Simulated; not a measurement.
# LuH2, a composed functional: a self-consistent calculation at fixed positions

Program: an electronic-structure code (development build), plane waves with its own PAW datasets. The cell is a known structure type with other elements put in, at an estimated volume. It was generated, and needn't be a real material.

## Input

Lengths are in Å, energies in eV and positions fractional. Keys for the starting density, mixing and convergence are left out.

```yaml
crystal:
  lattice:
    - [0.0, 2.562543, 2.562543]
    - [2.562543, 0.0, 2.562543]
    - [2.562543, 2.562543, 0.0]
  atoms:
    - { symbol: Lu, position: [0.0, 0.0, 0.0] }
    - { symbol: H, position: [0.25, 0.25, 0.25] }
    - { symbol: H, position: [0.75, 0.75, 0.75] }
kpoints:
  mp_grid: { grid: [6, 6, 6], shift: [0.0, 0.0, 0.0] }
magnetization:
  spin_polarized: false
scf:
  occupations: { method: fermi_dirac }
  lower_state_search: "off"
hamiltonian:
  pseudopotentials: { kind: paw }
  xc: { exchange: r2scan, correlation: pbesol }
basis:
  ecutwfc: 500
```

## Result

- Free energy: -14790.1625 eV per cell, -4930.0542 eV per atom (its zero depends on the PAW datasets)
- Energy extrapolated to zero smearing: -14790.1548 eV per cell
- Valence electrons: 27
- k-points at the start of the run: 16
- Spin: not polarised

Electrons near each atom are the smooth valence density's integral over a sphere (radii in Å: Lu 1.40, H 0.66). The spheres may overlap, only waves up to 11 Å⁻¹ are summed, and the values aren't ionic charges.

| Atom | Electrons |
|---|---|
| Lu 1 | 22.85 |
| H 2 | 0.70 |
| H 3 | 0.70 |

Long-wave Fourier components of the smooth valence density, as its integral over the cell times exp(-iG·r), in electrons:

| h k l | d, Å | Re | Im |
|---|---|---|---|
| 0 0 1 | 2.959 | 17.0 | 0.00 |
| 0 1 0 | 2.959 | 17.0 | 0.00 |
| 1 0 0 | 2.959 | 17.0 | 0.00 |
| 1 1 1 | 2.959 | 17.0 | 0.00 |
| 0 1 1 | 2.562 | 14.2 | 0.00 |
| 1 0 1 | 2.562 | 14.2 | 0.00 |
| 1 1 0 | 2.562 | 14.2 | 0.00 |
| 0 1 -1 | 1.812 | 12.1 | 0.00 |
| 1 0 -1 | 1.812 | 12.1 | 0.00 |
| 1 1 2 | 1.812 | 12.1 | 0.00 |
| 1 2 1 | 1.812 | 12.1 | 0.00 |
| 1 -1 0 | 1.812 | 12.1 | 0.00 |
| 2 1 1 | 1.812 | 12.1 | 0.00 |
| 0 1 2 | 1.545 | 9.01 | 0.00 |

This state isn't known to be the ground state.
